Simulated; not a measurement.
# Eu2C4, PBE: a self-consistent calculation at fixed positions

Program: an electronic-structure code (development build), plane waves with its own PAW datasets. The cell matches entry 4324731 of the Crystallography Open Database, at 0.974 times its volume per atom.

## Input

Lengths are in Å, energies in eV and positions fractional. Keys for the starting density, mixing and convergence are left out.

```yaml
crystal:
  lattice:
    - [0.0, 4.11344758, 0.0]
    - [2.05672379, -2.05672379, 3.28446991]
    - [-4.11344758, 0.0, 6.56893983]
  atoms:
    - { symbol: Eu, position: [0.0, 0.0, 0.0] }
    - { symbol: Eu, position: [0.5, 0.0, 0.5] }
    - { symbol: C, position: [0.206, 0.412, 0.206] }
    - { symbol: C, position: [0.706, 0.412, 0.706] }
    - { symbol: C, position: [0.294, 0.588, 0.294] }
    - { symbol: C, position: [0.794, 0.588, 0.794] }
kpoints:
  mp_grid: { grid: [5, 5, 3], shift: [0.0, 0.5, 0.5] }
magnetization:
  spin_polarized: true
scf:
  occupations: { method: fermi_dirac, width: 0.0964 }
hamiltonian:
  pseudopotentials: { kind: paw }
  xc: pbe
basis:
  ecutwfc: 420
```

## Result

- Free energy: -18535.6953 eV per cell, -3089.2825 eV per atom (its zero depends on the PAW datasets)
- Energy extrapolated to zero smearing: -18535.6239 eV per cell
- Valence electrons: 50
- k-points at the start of the run: 24
- Spin: collinear
- Total spin moment of the cell: about 13.7 μB

Electrons near each atom are the smooth valence density's integral over a sphere (radii in Å: Eu 1.40, C 1.06). The spheres may overlap, only waves up to 11 Å⁻¹ are summed, and the values aren't ionic charges. The spin moments are the program's own, from other spheres that don't overlap.

| Atom | Electrons | Spin moment, μB |
|---|---|---|
| Eu 1 | 14.70 | 6.62 |
| Eu 2 | 14.70 | 6.62 |
| C 3 | 4.49 | -0.01 |
| C 4 | 4.49 | -0.01 |
| C 5 | 4.49 | -0.01 |
| C 6 | 4.49 | -0.01 |

Long-wave Fourier components of the smooth valence density, as its integral over the cell times exp(-iG·r), in electrons:

| h k l | d, Å | Re | Im |
|---|---|---|---|
| 0 0 2 | 3.486 | 12.5 | 0.00 |
| 1 0 1 | 3.486 | 12.5 | 0.00 |
| 1 -1 -1 | 3.486 | 12.5 | 0.00 |
| 0 1 0 | 3.486 | 12.5 | 0.00 |
| 0 1 2 | 3.284 | 25.2 | 0.00 |
| 1 0 -1 | 2.909 | 28.5 | 0.00 |
| 1 -1 1 | 2.909 | 28.5 | 0.00 |
| 1 0 3 | 2.178 | 16.3 | 0.00 |
| 1 -1 -3 | 2.178 | 16.3 | 0.00 |
| 1 1 1 | 2.178 | 16.3 | 0.00 |
| 1 -2 -1 | 2.178 | 16.3 | 0.00 |
| 0 1 -2 | 2.057 | 18.0 | 0.00 |
| 2 -1 0 | 2.057 | 18.0 | 0.00 |
| 0 1 4 | 1.933 | 11.5 | 0.00 |

This state isn't known to be the ground state.
